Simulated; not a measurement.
# Mn4O8H4, PBE +U: a self-consistent calculation at fixed positions

Program: an electronic-structure code (development build), plane waves with its own PAW datasets. The cell is a known structure type with other elements put in, at an estimated volume. It was generated, and needn't be a real material.

## Input

Lengths are in Å, energies in eV and positions fractional. Keys for the starting density, mixing and convergence are left out.

```yaml
crystal:
  lattice:
    - [4.92437378, 0.0, 0.0]
    - [0.0, 8.7012816, 0.0]
    - [0.0, 0.0, 2.99537428]
  atoms:
    - { symbol: Mn, position: [0.0, 0.131, 0.0], spin: 4.5 }
    - { symbol: Mn, position: [0.0, 0.631, 0.0], spin: 4.5 }
    - { symbol: Mn, position: [0.5, 0.369, 0.5], spin: -4.5 }
    - { symbol: Mn, position: [0.5, 0.869, 0.5], spin: -4.5 }
    - { symbol: O, position: [0.345, 0.2545, 0.0] }
    - { symbol: O, position: [0.345, 0.7545, 0.0] }
    - { symbol: O, position: [0.845, 0.2455, 0.5] }
    - { symbol: O, position: [0.845, 0.7455, 0.5] }
    - { symbol: O, position: [0.636, 0.0075, 0.0] }
    - { symbol: O, position: [0.636, 0.5075, 0.0] }
    - { symbol: O, position: [0.136, 0.4925, 0.5] }
    - { symbol: O, position: [0.136, 0.9925, 0.5] }
    - { symbol: H, position: [0.473, 0.1075, 0.0] }
    - { symbol: H, position: [0.473, 0.6075, 0.0] }
    - { symbol: H, position: [0.973, 0.3925, 0.5] }
    - { symbol: H, position: [0.973, 0.8925, 0.5] }
kpoints:
  mp_grid: { grid: [4, 2, 6], shift: [0.0, 0.5, 0.5] }
magnetization:
  spin_polarized: true
scf:
  occupations: { method: fermi_dirac, width: 0.0383 }
hamiltonian:
  pseudopotentials: { kind: paw }
  xc: pbe
  hubbard:
    projectors: all-electron-ortho-atomic
    sites: [{ species: Mn, l: d, u_eff: 3.99 }]
basis:
  ecutwfc: 420
```

## Result

- Free energy: -20192.6138 eV per cell, -1262.0384 eV per atom (its zero depends on the PAW datasets)
- Energy extrapolated to zero smearing: -20192.6021 eV per cell
- Valence electrons: 112
- k-points at the start of the run: 12
- Spin: collinear
- Total spin moment of the cell: about -16.0 μB

Electrons near each atom are the smooth valence density's integral over a sphere (radii in Å: Mn 1.40, O 0.95, H 0.66). The spheres may overlap, only waves up to 11 Å⁻¹ are summed, and the values aren't ionic charges. The spin moments are the program's own, from other spheres that don't overlap.

| Atom | Electrons | Spin moment, μB |
|---|---|---|
| Mn 1 | 14.92 | -3.53 |
| Mn 2 | 14.92 | -3.53 |
| Mn 3 | 14.92 | -3.53 |
| Mn 4 | 14.92 | -3.53 |
| O 5 | 5.76 | 0.06 |
| O 6 | 5.76 | 0.06 |
| O 7 | 5.76 | 0.06 |
| O 8 | 5.76 | 0.06 |
| O 9 | 5.78 | 0.03 |
| O 10 | 5.78 | 0.03 |
| O 11 | 5.78 | 0.03 |
| O 12 | 5.78 | 0.03 |
| H 13 | 0.73 | -0.01 |
| H 14 | 0.73 | -0.01 |
| H 15 | 0.73 | -0.01 |
| H 16 | 0.73 | -0.01 |

Long-wave Fourier components of the smooth valence density, as its integral over the cell times exp(-iG·r), in electrons:

| h k l | d, Å | Re | Im |
|---|---|---|---|
| 0 2 0 | 4.351 | -3.16 | 0.00 |
| 1 2 0 | 3.260 | 1.93 | -40.0 |
| 1 -2 0 | 3.260 | -1.93 | 40.0 |
| 1 0 1 | 2.559 | 15.8 | -1.53 |
| 1 0 -1 | 2.559 | 15.8 | -1.53 |
| 0 2 1 | 2.467 | 0.00 | -38.2 |
| 0 2 -1 | 2.467 | 0.00 | -38.2 |
| 2 0 0 | 2.462 | 29.7 | -0.46 |
| 1 2 1 | 2.206 | -4.05 | 21.6 |
| 1 2 -1 | 2.206 | -4.05 | 21.6 |
| 1 -2 1 | 2.206 | -4.05 | 21.6 |
| 1 -2 -1 | 2.206 | -4.05 | 21.6 |
| 0 4 0 | 2.175 | -6.73 | 0.00 |
| 2 2 0 | 2.143 | 0.91 | -25.3 |

This state isn't known to be the ground state.
